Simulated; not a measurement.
# Cl2F8O4Si2, PBE: a self-consistent calculation at fixed positions

Program: an electronic-structure code (development build), plane waves with its own PAW datasets. The cell is a known structure type with other elements put in, then strained and with its atoms displaced. It was generated, and needn't be a real material.

## Input

Lengths are in Å, energies in eV and positions fractional. Keys for the starting density, mixing and convergence are left out.

```yaml
crystal:
  lattice:
    - [2.841126, 4.393335, -0.015799]
    - [2.783217, -4.356349, 0.018341]
    - [1.350918, 0.04625, -9.689662]
  atoms:
    - { symbol: Cl, position: [0.927657, 0.077379, 0.747607] }
    - { symbol: Cl, position: [0.070291, 0.921182, 0.24423] }
    - { symbol: F, position: [0.337177, 0.23838, 0.928808] }
    - { symbol: F, position: [0.205249, 0.329269, 0.430645] }
    - { symbol: O, position: [0.723087, 0.121865, 0.678138] }
    - { symbol: O, position: [0.126132, 0.713386, 0.175625] }
    - { symbol: F, position: [0.588662, 0.701581, 0.940804] }
    - { symbol: F, position: [0.70173, 0.580223, 0.438312] }
    - { symbol: F, position: [0.53196, 0.38552, 0.128124] }
    - { symbol: F, position: [0.383281, 0.523459, 0.6295] }
    - { symbol: F, position: [0.7932, 0.402109, 0.938956] }
    - { symbol: F, position: [0.401359, 0.809208, 0.428832] }
    - { symbol: Si, position: [0.545028, 0.407735, 0.993219] }
    - { symbol: Si, position: [0.436402, 0.554841, 0.478798] }
    - { symbol: O, position: [0.046589, 0.908227, 0.703516] }
    - { symbol: O, position: [0.88954, 0.026382, 0.191962] }
kpoints:
  mp_grid: { grid: [4, 4, 2], shift: [0.5, 0.5, 0.0] }
magnetization:
  spin_polarized: false
scf:
  occupations: { method: fermi_dirac }
  lower_state_search: "off"
hamiltonian:
  pseudopotentials: { kind: paw }
  xc: pbe
basis:
  ecutwfc: 420
```

## Result

- Free energy: -12153.9167 eV per cell, -759.6198 eV per atom (its zero depends on the PAW datasets)
- Energy extrapolated to zero smearing: -12153.7823 eV per cell
- Valence electrons: 102
- k-points at the start of the run: 16
- Spin: not polarised

Electrons near each atom are the smooth valence density's integral over a sphere (radii in Å: Cl 1.28, F 0.96, O 0.95, Si 1.40). The spheres may overlap, only waves up to 11 Å⁻¹ are summed, and the values aren't ionic charges.

| Atom | Electrons |
|---|---|
| Cl 1 | 9.12 |
| Cl 2 | 8.81 |
| F 3 | 7.02 |
| F 4 | 6.93 |
| O 5 | 5.97 |
| O 6 | 5.94 |
| F 7 | 6.91 |
| F 8 | 6.98 |
| F 9 | 7.03 |
| F 10 | 6.91 |
| F 11 | 6.99 |
| F 12 | 6.91 |
| Si 13 | 14.75 |
| Si 14 | 12.86 |
| O 15 | 6.09 |
| O 16 | 6.01 |

Long-wave Fourier components of the smooth valence density, as its integral over the cell times exp(-iG·r), in electrons:

| h k l | d, Å | Re | Im |
|---|---|---|---|
| 0 0 1 | 9.690 | 0.92 | -0.50 |
| 0 0 2 | 4.845 | 4.55 | 0.60 |
| 1 0 0 | 4.725 | -6.20 | 0.47 |
| 0 1 0 | 4.674 | -6.63 | -0.62 |
| 1 0 1 | 4.465 | -7.32 | 7.37 |
| 0 1 1 | 4.406 | 7.66 | -6.02 |
| 1 -1 0 | 4.375 | 22.6 | 0.09 |
| 1 0 -1 | 4.058 | 5.74 | 11.9 |
| 0 1 -1 | 4.037 | -8.78 | -11.1 |
| 1 -1 1 | 3.999 | -7.40 | -14.2 |
| 1 -1 -1 | 3.975 | 9.23 | -16.2 |
| 1 0 2 | 3.607 | -24.7 | -6.64 |
| 0 1 2 | 3.568 | -26.1 | -8.32 |
| 1 -1 2 | 3.260 | 2.49 | 0.94 |

This state isn't known to be the ground state.
